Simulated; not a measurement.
# Sr4Cu2O6, PBE +U: a self-consistent calculation at fixed positions

Program: an electronic-structure code (development build), plane waves with its own PAW datasets. The cell matches entry 2002247 of the Crystallography Open Database, at 0.976 times its volume per atom.

## Input

Lengths are in Å, energies in eV and positions fractional. Keys for the starting density, mixing and convergence are left out.

```yaml
crystal:
  lattice:
    - [0.0, 0.0, 3.45704776]
    - [-12.586233, 3.88062291, 0.0]
    - [6.2931165, 1.94031146, -1.72852388]
  atoms:
    - { symbol: Sr, position: [0.4262, 0.0738, 0.8524] }
    - { symbol: Sr, position: [0.9262, 0.5738, 0.8524] }
    - { symbol: Sr, position: [0.0738, 0.4262, 0.1476] }
    - { symbol: Sr, position: [0.5738, 0.9262, 0.1476] }
    - { symbol: Cu, position: [0.25, 0.25, 0.5], spin: 1.0 }
    - { symbol: Cu, position: [0.75, 0.75, 0.5], spin: 1.0 }
    - { symbol: O, position: [0.327, 0.173, 0.654] }
    - { symbol: O, position: [0.827, 0.673, 0.654] }
    - { symbol: O, position: [0.173, 0.327, 0.346] }
    - { symbol: O, position: [0.673, 0.827, 0.346] }
    - { symbol: O, position: [0.0, 0.0, 0.0] }
    - { symbol: O, position: [0.5, 0.5, 0.0] }
kpoints:
  mp_grid: { grid: [6, 3, 5], shift: [0.5, 0.5, 0.0] }
magnetization:
  spin_polarized: true
scf:
  occupations: { method: fermi_dirac }
hamiltonian:
  pseudopotentials: { kind: paw }
  xc: pbe
  hubbard:
    projectors: all-electron-ortho-atomic
    sites: [{ species: Cu, l: d, u: 7.31, j: 0.78 }]
basis:
  ecutwfc: 420
```

## Result

- Free energy: -30839.2577 eV per cell, -2569.9381 eV per atom (its zero depends on the PAW datasets)
- Energy extrapolated to zero smearing: -30839.2575 eV per cell
- Valence electrons: 114
- k-points at the start of the run: 45 (the crystal's symmetry wasn't imposed)
- Spin: collinear
- Total spin moment of the cell: about 0.0 μB

Electrons near each atom are the smooth valence density's integral over a sphere (radii in Å: Sr 1.40, Cu 1.40, O 0.95). The spheres may overlap, only waves up to 11 Å⁻¹ are summed, and the values aren't ionic charges. The spin moments are the program's own, from other spheres that don't overlap.

| Atom | Electrons | Spin moment, μB |
|---|---|---|
| Sr 1 | 8.17 | 0.00 |
| Sr 2 | 8.17 | 0.00 |
| Sr 3 | 8.17 | 0.00 |
| Sr 4 | 8.17 | 0.00 |
| Cu 5 | 19.23 | -0.46 |
| Cu 6 | 19.23 | 0.46 |
| O 7 | 5.65 | -0.07 |
| O 8 | 5.65 | 0.07 |
| O 9 | 5.65 | -0.07 |
| O 10 | 5.65 | 0.07 |
| O 11 | 5.70 | 0.00 |
| O 12 | 5.70 | 0.00 |

Long-wave Fourier components of the smooth valence density, as its integral over the cell times exp(-iG·r), in electrons:

| h k l | d, Å | Re | Im |
|---|---|---|---|
| 0 2 -1 | 6.293 | 29.5 | 0.00 |
| 0 0 1 | 3.708 | -18.7 | 0.00 |
| 0 2 0 | 3.708 | -18.7 | 0.00 |
| 1 1 -1 | 3.334 | 38.3 | 0.00 |
| 1 -1 0 | 3.334 | 38.3 | 0.00 |
| 0 4 -2 | 3.147 | 7.94 | 0.00 |
| 0 2 -2 | 2.849 | -18.8 | 0.00 |
| 0 4 -1 | 2.849 | -18.8 | 0.00 |
| 1 3 -2 | 2.668 | 34.5 | 0.00 |
| 1 -3 1 | 2.668 | 34.5 | 0.00 |
| 1 1 0 | 2.581 | -50.3 | 0.00 |
| 1 -1 -1 | 2.581 | -50.3 | 0.00 |
| 1 1 -2 | 2.388 | -8.98 | 0.00 |
| 1 -1 1 | 2.388 | -8.98 | 0.00 |

This state isn't known to be the ground state.
